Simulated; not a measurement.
# Ir2CGe2Ce, r2SCAN: a self-consistent calculation at fixed positions

Program: an electronic-structure code (development build), plane waves with its own PAW datasets. The cell is a known structure type with other elements put in, at an estimated volume. It was generated, and needn't be a real material.

## Input

Lengths are in Å, energies in eV and positions fractional. Keys for the starting density, mixing and convergence are left out.

```yaml
crystal:
  lattice:
    - [0.0, 4.212409, 0.0]
    - [4.212409, 0.0, 0.0]
    - [2.106205, 2.106205, -5.667436]
  atoms:
    - { symbol: Ir, position: [0.75, 0.25, 0.5] }
    - { symbol: Ir, position: [0.25, 0.75, 0.5] }
    - { symbol: C, position: [0.0, 0.0, 0.0] }
    - { symbol: Ge, position: [0.145, 0.145, 0.71] }
    - { symbol: Ge, position: [0.855, 0.855, 0.29] }
    - { symbol: Ce, position: [0.5, 0.5, 0.0] }
kpoints:
  mp_grid: { grid: [5, 5, 3], shift: [0.5, 0.5, 0.0] }
magnetization:
  spin_polarized: false
scf:
  occupations: { method: fermi_dirac }
  lower_state_search: standard
hamiltonian:
  pseudopotentials: { kind: paw }
  xc: r2scan
basis:
  ecutwfc: 500
```

## Result

- Free energy: -39344.9643 eV per cell, -6557.4941 eV per atom (its zero depends on the PAW datasets)
- Energy extrapolated to zero smearing: -39344.8507 eV per cell
- Valence electrons: 78
- k-points at the start of the run: 24
- Spin: not polarised

Electrons near each atom are the smooth valence density's integral over a sphere (radii in Å: Ir 1.40, C 1.06, Ge 1.40, Ce 1.40). The spheres may overlap, only waves up to 11 Å⁻¹ are summed, and the values aren't ionic charges.

| Atom | Electrons |
|---|---|
| Ir 1 | 16.26 |
| Ir 2 | 16.26 |
| C 3 | 4.45 |
| Ge 4 | 14.40 |
| Ge 5 | 14.40 |
| Ce 6 | 9.14 |

Long-wave Fourier components of the smooth valence density, as its integral over the cell times exp(-iG·r), in electrons:

| h k l | d, Å | Re | Im |
|---|---|---|---|
| 0 0 1 | 5.667 | -22.9 | 0.00 |
| 0 1 0 | 3.949 | 10.0 | 0.00 |
| 1 0 0 | 3.949 | 10.0 | 0.00 |
| 1 0 1 | 3.949 | 10.0 | 0.00 |
| 0 1 1 | 3.949 | 10.0 | 0.00 |
| 1 1 1 | 2.979 | 6.32 | 0.00 |
| 1 -1 0 | 2.979 | 6.32 | 0.00 |
| 0 0 2 | 2.834 | 8.71 | 0.00 |
| 0 1 -1 | 2.813 | -18.8 | 0.00 |
| 1 0 2 | 2.813 | -18.8 | 0.00 |
| 1 0 -1 | 2.813 | -18.8 | 0.00 |
| 0 1 2 | 2.813 | -18.8 | 0.00 |
| 1 1 0 | 2.637 | 18.6 | 0.00 |
| 1 -1 1 | 2.637 | 18.6 | 0.00 |

This state isn't known to be the ground state.
